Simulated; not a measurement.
# Sr2RuO4, B3LYP: a self-consistent calculation at fixed positions

Program: an electronic-structure code (development build), plane waves with its own PAW datasets. The cell matches entry 1008659 of the Crystallography Open Database, at 1.018 times its volume per atom.

## Input

Lengths are in Å, energies in eV and positions fractional. Keys for the starting density, mixing and convergence are left out.

```yaml
crystal:
  lattice:
    - [0.0, 3.895477, 0.0]
    - [3.895477, 0.0, 0.0]
    - [1.947738, 1.947738, -6.403096]
  atoms:
    - { symbol: Sr, position: [0.3525, 0.3525, 0.295] }
    - { symbol: Sr, position: [0.6475, 0.6475, 0.705] }
    - { symbol: Ru, position: [0.0, 0.0, 0.0] }
    - { symbol: O, position: [0.5, 0.0, 0.0] }
    - { symbol: O, position: [0.0, 0.5, 0.0] }
    - { symbol: O, position: [0.1624, 0.1624, 0.6752] }
    - { symbol: O, position: [0.8376, 0.8376, 0.3248] }
kpoints:
  mp_grid: { grid: [3, 3, 2], shift: [0, 0, 0] }
magnetization:
  spin_polarized: false
scf:
  occupations: { method: fermi_dirac, width: 0.0805 }
hamiltonian:
  pseudopotentials: { kind: paw }
  xc: b3lyp
basis:
  ecutwfc: 420
```

## Result

The hybrid ran on the mesh above. Its free energy and density were then corrected to a 5×5×3 mesh, by adding the change that a BLYP run showed between the two meshes.

- Free energy: -15284.7832 eV per cell, -2183.5405 eV per atom (its zero depends on the PAW datasets)
- Valence electrons: 60
- k-points at the start of the run: 8
- Spin: not polarised

Electrons near each atom are the smooth valence density's integral over a sphere (radii in Å: Sr 1.40, Ru 1.40, O 0.95). The spheres may overlap, only waves up to 11 Å⁻¹ are summed, and the values aren't ionic charges.

| Atom | Electrons |
|---|---|
| Sr 1 | 8.07 |
| Sr 2 | 8.07 |
| Ru 3 | 15.76 |
| O 4 | 5.79 |
| O 5 | 5.79 |
| O 6 | 5.67 |
| O 7 | 5.67 |

Long-wave Fourier components of the smooth valence density, as its integral over the cell times exp(-iG·r), in electrons:

| h k l | d, Å | Re | Im |
|---|---|---|---|
| 0 0 1 | 6.403 | 15.6 | 0.00 |
| 0 1 0 | 3.727 | 9.50 | 0.00 |
| 0 1 1 | 3.727 | 9.50 | 0.00 |
| 1 0 0 | 3.727 | 9.50 | 0.00 |
| 1 0 1 | 3.727 | 9.50 | 0.00 |
| 0 0 2 | 3.201 | 5.19 | 0.00 |
| 0 1 2 | 2.877 | 8.46 | 0.00 |
| 0 1 -1 | 2.877 | 8.46 | 0.00 |
| 1 0 2 | 2.877 | 8.46 | 0.00 |
| 1 0 -1 | 2.877 | 8.46 | 0.00 |
| 1 1 1 | 2.755 | 17.2 | 0.00 |
| 1 -1 0 | 2.755 | 17.3 | 0.00 |
| 1 1 0 | 2.530 | -5.75 | 0.00 |
| 1 1 2 | 2.530 | -5.74 | 0.00 |

This state isn't known to be the ground state.
